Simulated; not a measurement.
# Tl2Yb2As2, PBE: a self-consistent calculation at fixed positions

Program: an electronic-structure code (development build), plane waves with its own PAW datasets. The cell is a known structure type with other elements put in, then strained and with its atoms displaced. It was generated, and needn't be a real material.

## Input

Lengths are in Å, energies in eV and positions fractional. Keys for the starting density, mixing and convergence are left out.

```yaml
crystal:
  lattice:
    - [2.304797, 3.988327, 0.000975]
    - [-2.323309, 3.999015, 0.009537]
    - [-0.014304, 0.010138, 7.782536]
  atoms:
    - { symbol: Tl, position: [0.328544, 0.319412, 0.695589] }
    - { symbol: Tl, position: [0.677474, 0.662357, 0.215278] }
    - { symbol: Yb, position: [0.072303, 0.952478, 0.007867] }
    - { symbol: Yb, position: [0.002841, 0.99152, 0.508137] }
    - { symbol: As, position: [0.307814, 0.418831, 0.261285] }
    - { symbol: As, position: [0.722312, 0.716688, 0.770743] }
kpoints:
  mp_grid: { grid: [5, 5, 3], shift: [0.0, 0.5, 0.5] }
magnetization:
  spin_polarized: false
scf:
  occupations: { method: fermi_dirac }
  lower_state_search: "off"
hamiltonian:
  pseudopotentials: { kind: paw }
  xc: pbe
basis:
  ecutwfc: 420
```

## Result

- Free energy: -60190.9863 eV per cell, -10031.8310 eV per atom (its zero depends on the PAW datasets)
- Energy extrapolated to zero smearing: -60190.8981 eV per cell
- Valence electrons: 104
- k-points at the start of the run: 38
- Spin: not polarised

Electrons near each atom are the smooth valence density's integral over a sphere (radii in Å: Tl 1.40, Yb 1.40, As 1.40). The spheres may overlap, only waves up to 11 Å⁻¹ are summed, and the values aren't ionic charges.

| Atom | Electrons |
|---|---|
| Tl 1 | 11.59 |
| Tl 2 | 11.58 |
| Yb 3 | 22.07 |
| Yb 4 | 22.07 |
| As 5 | 14.21 |
| As 6 | 14.19 |

Long-wave Fourier components of the smooth valence density, as its integral over the cell times exp(-iG·r), in electrons:

| h k l | d, Å | Re | Im |
|---|---|---|---|
| 0 0 1 | 7.782 | -0.56 | -0.44 |
| 0 1 0 | 4.012 | 15.8 | 12.0 |
| 1 0 0 | 3.996 | 21.5 | -7.91 |
| 1 1 0 | 3.994 | 14.8 | 4.69 |
| 0 0 2 | 3.891 | -0.19 | -8.38 |
| 0 1 1 | 3.573 | -2.43 | 18.6 |
| 0 1 -1 | 3.560 | 2.18 | 1.79 |
| 1 0 -1 | 3.558 | 6.58 | -3.46 |
| 1 1 1 | 3.557 | 1.37 | -17.4 |
| 1 0 1 | 3.552 | -9.15 | 0.63 |
| 1 1 -1 | 3.549 | -2.91 | 0.42 |
| 0 1 2 | 2.800 | 43.4 | -1.09 |
| 1 1 2 | 2.791 | 47.4 | -8.64 |
| 1 0 -2 | 2.791 | 42.5 | -7.46 |

This state isn't known to be the ground state.
